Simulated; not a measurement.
# Cl8Cs3, a composed functional: a self-consistent calculation at fixed positions

Program: an electronic-structure code (development build), plane waves with its own PAW datasets. The cell is a crystal's, with a point defect. It was generated, and needn't be a real material.

## Input

Lengths are in Å, energies in eV and positions fractional. Keys for the starting density, mixing and convergence are left out.

```yaml
crystal:
  lattice:
    - [-0.001686, 5.219537, 0.014717]
    - [5.24683, -0.001686, 0.018273]
    - [2.57499, 2.570604, -13.611455]
  atoms:
    - { symbol: Cl, position: [0.615043, 0.114668, 0.776663] }
    - { symbol: Cl, position: [0.090642, 0.574559, 0.787965] }
    - { symbol: Cl, position: [0.357368, 0.885881, 0.198121] }
    - { symbol: Cl, position: [0.869834, 0.457193, 0.203204] }
    - { symbol: Cl, position: [0.414545, 0.434545, 0.191897] }
    - { symbol: Cl, position: [0.53233, 0.669968, 0.804217] }
    - { symbol: Cs, position: [0.180875, 0.186188, 0.625757] }
    - { symbol: Cs, position: [0.844953, 0.808838, 0.38909] }
    - { symbol: Cl, position: [0.231585, 0.272533, 0.380387] }
    - { symbol: Cl, position: [0.680577, 0.611649, 0.654177] }
    - { symbol: Cs, position: [0.024006, 0.98742, 0.999715] }
kpoints:
  mp_grid: { grid: [4, 4, 2], shift: [0.0, 0.5, 0.0] }
magnetization:
  spin_polarized: false
scf:
  occupations: { method: fermi_dirac, width: 0.1129 }
  lower_state_search: "off"
hamiltonian:
  pseudopotentials: { kind: paw }
  xc:
    exchange: { pbe: { weight: 1.0, kappa: 0.497, mu: 0.115 } }
    correlation: pbe
basis:
  ecutwfc: 420
```

## Result

- Free energy: -25133.1531 eV per cell, -2284.8321 eV per atom (its zero depends on the PAW datasets)
- Energy extrapolated to zero smearing: -25132.9753 eV per cell
- Valence electrons: 83
- k-points at the start of the run: 16
- Spin: not polarised

Electrons near each atom are the smooth valence density's integral over a sphere (radii in Å: Cl 1.28, Cs 1.40). The spheres may overlap, only waves up to 11 Å⁻¹ are summed, and the values aren't ionic charges.

| Atom | Electrons |
|---|---|
| Cl 1 | 6.12 |
| Cl 2 | 6.12 |
| Cl 3 | 6.08 |
| Cl 4 | 6.06 |
| Cl 5 | 6.01 |
| Cl 6 | 6.15 |
| Cs 7 | 6.69 |
| Cs 8 | 6.68 |
| Cl 9 | 6.18 |
| Cl 10 | 6.19 |
| Cs 11 | 6.66 |

Long-wave Fourier components of the smooth valence density, as its integral over the cell times exp(-iG·r), in electrons:

| h k l | d, Å | Re | Im |
|---|---|---|---|
| 0 0 1 | 13.627 | -1.30 | 1.90 |
| 0 0 2 | 6.814 | -24.4 | -2.09 |
| 0 1 0 | 5.159 | -4.25 | 2.02 |
| 0 1 1 | 5.146 | -0.40 | 3.66 |
| 1 0 0 | 5.132 | 0.94 | -3.34 |
| 1 0 1 | 5.121 | -6.26 | -3.70 |
| 0 1 -1 | 4.557 | 4.69 | 3.60 |
| 0 0 3 | 4.543 | -2.94 | -6.53 |
| 1 0 -1 | 4.537 | 4.72 | 2.52 |
| 0 1 2 | 4.530 | 9.54 | 1.29 |
| 1 0 2 | 4.515 | 10.9 | 2.40 |
| 0 1 -2 | 3.793 | 14.8 | -5.70 |
| 1 0 -2 | 3.781 | 12.3 | -4.80 |
| 0 1 3 | 3.767 | 12.3 | -5.65 |

This state isn't known to be the ground state.
